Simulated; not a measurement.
# Eu2O2, PBE: a self-consistent calculation at fixed positions

Program: an electronic-structure code (development build), plane waves with its own PAW datasets. The cell is disordered. It was generated, and needn't be a real material.

## Input

Lengths are in Å, energies in eV and positions fractional. Keys for the starting density, mixing and convergence are left out.

```yaml
crystal:
  lattice:
    - [3.742025, -0.354812, -0.410827]
    - [0.192243, 4.199374, 0.669283]
    - [-0.432687, 0.769191, 4.940534]
  atoms:
    - { symbol: Eu, position: [0.016403, 0.484058, 0.643996] }
    - { symbol: Eu, position: [0.586155, 0.99055, 0.098287] }
    - { symbol: O, position: [0.00261, 0.457167, 0.141169] }
    - { symbol: O, position: [0.427782, 0.415606, 0.339393] }
kpoints:
  mp_grid: { grid: [5, 5, 4], shift: [0.0, 0.5, 0.5] }
magnetization:
  spin_polarized: false
scf:
  occupations: { method: fermi_dirac }
  lower_state_search: "off"
hamiltonian:
  pseudopotentials: { kind: paw }
  xc: pbe
basis:
  ecutwfc: 420
```

## Result

- Free energy: -18654.5720 eV per cell, -4663.6430 eV per atom (its zero depends on the PAW datasets)
- Energy extrapolated to zero smearing: -18653.8386 eV per cell
- Valence electrons: 46
- k-points at the start of the run: 50
- Spin: not polarised

Electrons near each atom are the smooth valence density's integral over a sphere (radii in Å: Eu 1.40, O 0.95). The spheres may overlap, only waves up to 11 Å⁻¹ are summed, and the values aren't ionic charges.

| Atom | Electrons |
|---|---|
| Eu 1 | 14.86 |
| Eu 2 | 14.82 |
| O 3 | 5.54 |
| O 4 | 5.55 |

Long-wave Fourier components of the smooth valence density, as its integral over the cell times exp(-iG·r), in electrons:

| h k l | d, Å | Re | Im |
|---|---|---|---|
| 0 0 1 | 4.691 | 3.08 | -5.91 |
| 0 1 0 | 4.058 | -9.32 | -4.49 |
| 1 0 0 | 3.700 | 2.06 | 2.58 |
| 0 1 1 | 3.649 | 13.5 | -6.29 |
| 1 0 -1 | 3.230 | -10.5 | -7.10 |
| 1 -1 -1 | 2.827 | -7.66 | 7.03 |
| 1 -1 0 | 2.738 | -15.7 | 7.51 |
| 1 1 0 | 2.730 | -18.4 | 6.48 |
| 0 1 -1 | 2.699 | 13.4 | 7.15 |
| 1 0 1 | 2.662 | -4.83 | 16.1 |
| 1 1 1 | 2.417 | -0.28 | -0.53 |
| 0 1 2 | 2.354 | 6.67 | 2.01 |
| 0 0 2 | 2.345 | -1.47 | -14.4 |
| 1 1 -1 | 2.306 | -7.65 | 1.62 |

This state isn't known to be the ground state.
